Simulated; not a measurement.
# Li2TiO2, r2SCAN0: a self-consistent calculation at fixed positions

Program: an electronic-structure code (development build), plane waves with its own PAW datasets. The cell is a known structure type with other elements put in, at an estimated volume. It was generated, and needn't be a real material.

## Input

Lengths are in Å, energies in eV and positions fractional. Keys for the starting density, mixing and convergence are left out.

```yaml
crystal:
  lattice:
    - [0.0, 2.899021, 0.0]
    - [3.707899, 0.0, 0.0]
    - [1.853949, 1.449511, -4.755776]
  atoms:
    - { symbol: Li, position: [0.2869, 0.7869, 0.4262] }
    - { symbol: Li, position: [0.7131, 0.2131, 0.5738] }
    - { symbol: Ti, position: [0.0, 0.5, 0.0], spin: 1.0 }
    - { symbol: O, position: [0.3578, 0.3578, 0.2844] }
    - { symbol: O, position: [0.6422, 0.6422, 0.7156] }
kpoints:
  mp_grid: { grid: [6, 5, 4], shift: [0, 0, 0] }
magnetization:
  spin_polarized: true
scf:
  occupations: { method: fermi_dirac }
hamiltonian:
  pseudopotentials: { kind: paw }
  xc: r2scan0
basis:
  ecutwfc: 500
```

## Result

- Free energy: -4055.7915 eV per cell, -811.1583 eV per atom (its zero depends on the PAW datasets)
- Energy extrapolated to zero smearing: -4055.7915 eV per cell
- Valence electrons: 30
- k-points at the start of the run: 62
- Spin: collinear, with every site's spin moment under 0.01 μB

Electrons near each atom are the smooth valence density's integral over a sphere (radii in Å: Li 1.40, Ti 1.40, O 0.95). The spheres may overlap, only waves up to 11 Å⁻¹ are summed, and the values aren't ionic charges.

| Atom | Electrons |
|---|---|
| Li 1 | 3.71 |
| Li 2 | 3.71 |
| Ti 3 | 11.50 |
| O 4 | 5.84 |
| O 5 | 5.84 |

Long-wave Fourier components of the smooth valence density, as its integral over the cell times exp(-iG·r), in electrons:

| h k l | d, Å | Re | Im |
|---|---|---|---|
| 0 0 1 | 4.756 | 2.98 | 0.00 |
| 0 1 1 | 3.455 | -13.1 | 0.00 |
| 0 1 0 | 3.455 | -13.1 | 0.00 |
| 1 0 0 | 2.773 | 0.67 | 0.00 |
| 1 0 1 | 2.773 | 0.67 | 0.00 |
| 0 1 2 | 2.410 | -1.13 | 0.00 |
| 0 1 -1 | 2.410 | -1.13 | 0.00 |
| 0 0 2 | 2.378 | 1.12 | 0.00 |
| 1 1 1 | 2.284 | -1.62 | 0.00 |
| 1 -1 0 | 2.284 | -1.62 | 0.00 |
| 1 0 2 | 2.139 | 13.5 | 0.00 |
| 1 0 -1 | 2.139 | 13.5 | 0.00 |
| 1 1 0 | 2.059 | -3.60 | 0.00 |
| 1 1 2 | 2.059 | -3.60 | 0.00 |

This state isn't known to be the ground state. A hybrid can settle in a wrong state on a partly filled d or f shell, so these values are doubtful.
